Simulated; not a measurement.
# CoCa2N2, a composed functional: a self-consistent calculation at fixed positions

Program: an electronic-structure code (development build), plane waves with its own PAW datasets. The cell is a known structure type with other elements put in, at an estimated volume. It was generated, and needn't be a real material.

## Input

Lengths are in Å, energies in eV and positions fractional. Keys for the starting density, mixing and convergence are left out.

```yaml
crystal:
  lattice:
    - [0.0, 3.576371, 0.0]
    - [3.576371, 0.0, 0.0]
    - [1.788185, 1.788185, -6.316559]
  atoms:
    - { symbol: Co, position: [0.0, 0.0, 0.0], spin: 3.0 }
    - { symbol: Ca, position: [0.336, 0.336, 0.328] }
    - { symbol: Ca, position: [0.664, 0.664, 0.672] }
    - { symbol: "N", position: [0.1455, 0.1455, 0.709] }
    - { symbol: "N", position: [0.8545, 0.8545, 0.291] }
kpoints:
  mp_grid: { grid: [5, 5, 3], shift: [0, 0, 0] }
magnetization:
  spin_polarized: true
scf:
  occupations: { method: fermi_dirac }
hamiltonian:
  pseudopotentials: { kind: paw }
  xc: { preset: r2scan0, exx: 0.126 }
basis:
  ecutwfc: 500
```

## Result

- Free energy: -9546.7575 eV per cell, -1909.3515 eV per atom (its zero depends on the PAW datasets)
- Energy extrapolated to zero smearing: -9546.7574 eV per cell
- Valence electrons: 47
- k-points at the start of the run: 24
- Spin: collinear
- Total spin moment of the cell: about 3.0 μB

Electrons near each atom are the smooth valence density's integral over a sphere (radii in Å: Co 1.39, Ca 1.40, N 1.02). The spheres may overlap, only waves up to 11 Å⁻¹ are summed, and the values aren't ionic charges. The spin moments are the program's own, from other spheres that don't overlap.

| Atom | Electrons | Spin moment, μB |
|---|---|---|
| Co 1 | 16.87 | 2.30 |
| Ca 2 | 8.56 | 0.01 |
| Ca 3 | 8.56 | 0.01 |
| N 4 | 4.86 | 0.20 |
| N 5 | 4.86 | 0.20 |

Long-wave Fourier components of the smooth valence density, as its integral over the cell times exp(-iG·r), in electrons:

| h k l | d, Å | Re | Im |
|---|---|---|---|
| 0 0 1 | 6.317 | 5.23 | 0.00 |
| 0 1 0 | 3.441 | 11.6 | 0.00 |
| 0 1 1 | 3.441 | 11.6 | 0.00 |
| 1 0 0 | 3.441 | 11.6 | 0.00 |
| 1 0 1 | 3.441 | 11.6 | 0.00 |
| 0 0 2 | 3.158 | -0.39 | 0.00 |
| 0 1 2 | 2.726 | 16.2 | 0.00 |
| 0 1 -1 | 2.726 | 16.2 | 0.00 |
| 1 0 2 | 2.726 | 16.2 | 0.00 |
| 1 0 -1 | 2.726 | 16.2 | 0.00 |
| 1 -1 0 | 2.529 | 26.8 | 0.00 |
| 1 1 1 | 2.529 | 26.8 | 0.00 |
| 1 1 0 | 2.348 | 5.11 | 0.00 |
| 1 1 2 | 2.348 | 5.11 | 0.00 |

This state isn't known to be the ground state. A hybrid can settle in a wrong state on a partly filled d or f shell, so these values are doubtful.
